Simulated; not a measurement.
# Ni4Sn2F2VGa, PBE: a self-consistent calculation at fixed positions

Program: an electronic-structure code (development build), plane waves with its own PAW datasets. The cell is a stack of two films. It was generated, and needn't be a real material.

## Input

Lengths are in Å, energies in eV and positions fractional. Keys for the starting density, mixing and convergence are left out.

```yaml
crystal:
  lattice:
    - [4.158592, 0.00231, -0.003439]
    - [2.077295, -3.658852, 0.027473]
    - [-0.009188, -0.090057, 11.217368]
  atoms:
    - { symbol: Ni, position: [0.553934, 0.809267, 0.036681] }
    - { symbol: Ni, position: [0.900544, 0.147498, 0.343738] }
    - { symbol: Sn, position: [0.895573, 0.12984, 0.115034] }
    - { symbol: Sn, position: [0.218104, 0.464888, 0.421064] }
    - { symbol: F, position: [0.555637, 0.806654, 0.267335] }
    - { symbol: F, position: [0.897137, 0.141854, 0.573711] }
    - { symbol: Ni, position: [0.306925, 0.222421, 0.924732] }
    - { symbol: Ni, position: [0.654484, 0.544722, 0.774082] }
    - { symbol: V, position: [0.30852, 0.233198, 0.697525] }
    - { symbol: Ga, position: [0.974938, 0.896661, 0.847178] }
kpoints:
  mp_grid: { grid: [5, 5, 2], shift: [0.0, 0.0, 0.5] }
magnetization:
  spin_polarized: false
scf:
  occupations: { method: fermi_dirac }
  lower_state_search: "off"
hamiltonian:
  pseudopotentials: { kind: paw }
  xc: pbe
basis:
  ecutwfc: 420
```

## Result

- Free energy: -43715.2074 eV per cell, -4371.5207 eV per atom (its zero depends on the PAW datasets)
- Energy extrapolated to zero smearing: -43715.0668 eV per cell
- Valence electrons: 140
- k-points at the start of the run: 25
- Spin: not polarised

Electrons near each atom are the smooth valence density's integral over a sphere (radii in Å: Ni 1.38, Sn 1.40, F 0.96, V 1.40, Ga 1.40). The spheres may overlap, only waves up to 11 Å⁻¹ are summed, and the values aren't ionic charges.

| Atom | Electrons |
|---|---|
| Ni 1 | 18.00 |
| Ni 2 | 17.50 |
| Sn 3 | 12.30 |
| Sn 4 | 12.17 |
| F 5 | 6.59 |
| F 6 | 6.61 |
| Ni 7 | 18.01 |
| Ni 8 | 17.61 |
| V 9 | 11.83 |
| Ga 10 | 12.17 |

Long-wave Fourier components of the smooth valence density, as its integral over the cell times exp(-iG·r), in electrons:

| h k l | d, Å | Re | Im |
|---|---|---|---|
| 0 0 1 | 11.216 | 20.2 | 9.95 |
| 0 0 2 | 5.608 | -5.09 | 24.5 |
| 0 0 3 | 3.739 | 14.6 | -19.7 |
| 0 1 0 | 3.660 | 14.7 | -19.8 |
| 1 0 0 | 3.617 | -0.51 | 6.92 |
| 1 1 0 | 3.614 | -0.16 | -16.2 |
| 0 1 1 | 3.496 | 15.5 | -0.17 |
| 0 1 -1 | 3.463 | 11.8 | 28.0 |
| 1 0 -1 | 3.452 | -27.9 | 12.1 |
| 1 1 1 | 3.446 | -19.4 | -23.2 |
| 1 0 1 | 3.433 | -9.69 | -8.46 |
| 1 1 -1 | 3.433 | -14.4 | 0.64 |
| 0 1 2 | 3.087 | 15.1 | -5.57 |
| 1 0 -2 | 3.053 | -12.1 | -25.6 |

This state isn't known to be the ground state.
